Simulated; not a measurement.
# Cu2Si2Cs, PBE: a self-consistent calculation at fixed positions

Program: an electronic-structure code (development build), plane waves with its own PAW datasets. The cell is a crystal's, with a point defect. It was generated, and needn't be a real material.

## Input

Lengths are in Å, energies in eV and positions fractional. Keys for the starting density, mixing and convergence are left out.

```yaml
crystal:
  lattice:
    - [2.222941, 3.906184, 0.009246]
    - [-2.255438, 3.924946, 0.013139]
    - [-0.006964, 0.023118, 8.068639]
  atoms:
    - { symbol: Cu, position: [0.285441, 0.372799, 0.240557] }
    - { symbol: Cu, position: [0.645041, 0.618655, 0.771579] }
    - { symbol: Si, position: [0.415369, 0.277729, 0.737345] }
    - { symbol: Si, position: [0.668264, 0.637288, 0.281837] }
    - { symbol: Cs, position: [0.971538, 0.024498, 0.52] }
kpoints:
  mp_grid: { grid: [5, 5, 3], shift: [0.5, 0.5, 0.5] }
magnetization:
  spin_polarized: false
scf:
  occupations: { method: fermi_dirac }
  lower_state_search: "off"
hamiltonian:
  pseudopotentials: { kind: paw }
  xc: pbe
basis:
  ecutwfc: 420
```

## Result

- Free energy: -20186.9342 eV per cell, -4037.3868 eV per atom (its zero depends on the PAW datasets)
- Energy extrapolated to zero smearing: -20186.8581 eV per cell
- Valence electrons: 55
- k-points at the start of the run: 38
- Spin: not polarised

Electrons near each atom are the smooth valence density's integral over a sphere (radii in Å: Cu 1.40, Si 1.40, Cs 1.40). The spheres may overlap, only waves up to 11 Å⁻¹ are summed, and the values aren't ionic charges.

| Atom | Electrons |
|---|---|
| Cu 1 | 18.24 |
| Cu 2 | 18.34 |
| Si 3 | 3.05 |
| Si 4 | 2.94 |
| Cs 5 | 6.77 |

Long-wave Fourier components of the smooth valence density, as its integral over the cell times exp(-iG·r), in electrons:

| h k l | d, Å | Re | Im |
|---|---|---|---|
| 0 0 1 | 8.069 | -4.87 | 0.87 |
| 0 0 2 | 4.034 | -30.9 | 1.70 |
| 1 1 0 | 3.915 | -6.72 | -2.42 |
| 0 1 0 | 3.901 | -19.9 | -1.73 |
| 1 0 0 | 3.874 | -11.3 | -1.50 |
| 1 1 1 | 3.530 | 21.2 | 6.39 |
| 0 1 1 | 3.518 | -24.6 | 1.92 |
| 1 1 -1 | 3.515 | -29.8 | -8.86 |
| 0 1 -1 | 3.506 | 13.2 | 0.53 |
| 1 0 1 | 3.494 | -30.2 | -6.22 |
| 1 0 -1 | 3.490 | 20.3 | 6.12 |
| 1 1 2 | 2.818 | 17.4 | 1.72 |
| 0 1 2 | 2.811 | 18.6 | -1.71 |
| 1 1 -2 | 2.802 | 6.19 | 1.90 |

This state isn't known to be the ground state.
